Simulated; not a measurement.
# H3PdSr2, PBE: a self-consistent calculation at fixed positions

Program: an electronic-structure code (development build), plane waves with its own PAW datasets. The cell is a known structure type with other elements put in, at an estimated volume. It was generated, and needn't be a real material.

## Input

Lengths are in Å, energies in eV and positions fractional. Keys for the starting density, mixing and convergence are left out.

```yaml
crystal:
  lattice:
    - [0.0, 3.460788, 0.0]
    - [3.896931, 0.0, 0.0]
    - [1.948466, 1.730394, -6.28154]
  atoms:
    - { symbol: H, position: [0.0, 0.5, 0.0] }
    - { symbol: Pd, position: [0.0, 0.0, 0.0], spin: 1.0 }
    - { symbol: H, position: [0.161, 0.161, 0.678] }
    - { symbol: H, position: [0.839, 0.839, 0.322] }
    - { symbol: Sr, position: [0.353, 0.353, 0.294] }
    - { symbol: Sr, position: [0.647, 0.647, 0.706] }
kpoints:
  mp_grid: { grid: [5, 5, 3], shift: [0.5, 0.0, 0.5] }
magnetization:
  spin_polarized: true
scf:
  occupations: { method: fermi_dirac }
hamiltonian:
  pseudopotentials: { kind: paw }
  xc: pbe
basis:
  ecutwfc: 420
```

## Result

- Free energy: -14110.8601 eV per cell, -2351.8100 eV per atom (its zero depends on the PAW datasets)
- Energy extrapolated to zero smearing: -14110.8408 eV per cell
- Valence electrons: 41
- k-points at the start of the run: 38
- Spin: collinear, with every site's spin moment under 0.01 μB

Electrons near each atom are the smooth valence density's integral over a sphere (radii in Å: H 0.66, Pd 1.40, Sr 1.40). The spheres may overlap, only waves up to 11 Å⁻¹ are summed, and the values aren't ionic charges.

| Atom | Electrons |
|---|---|
| H 1 | 0.66 |
| Pd 2 | 17.37 |
| H 3 | 0.64 |
| H 4 | 0.64 |
| Sr 5 | 8.16 |
| Sr 6 | 8.16 |

Long-wave Fourier components of the smooth valence density, as its integral over the cell times exp(-iG·r), in electrons:

| h k l | d, Å | Re | Im |
|---|---|---|---|
| 0 0 1 | 6.282 | 12.0 | 0.00 |
| 0 1 0 | 3.722 | 6.66 | 0.00 |
| 0 1 1 | 3.722 | 6.66 | 0.00 |
| 1 0 0 | 3.337 | 7.83 | 0.00 |
| 1 0 1 | 3.337 | 7.82 | 0.00 |
| 0 0 2 | 3.141 | 3.66 | 0.00 |
| 0 1 2 | 2.853 | 17.2 | 0.00 |
| 0 1 -1 | 2.853 | 17.2 | 0.00 |
| 1 0 2 | 2.668 | 17.2 | 0.00 |
| 1 0 -1 | 2.668 | 17.2 | 0.00 |
| 1 1 1 | 2.588 | 18.6 | 0.00 |
| 1 -1 0 | 2.588 | 18.6 | 0.00 |
| 1 -1 1 | 2.393 | 6.33 | 0.00 |
| 1 1 0 | 2.393 | 6.33 | 0.00 |

This state isn't known to be the ground state.
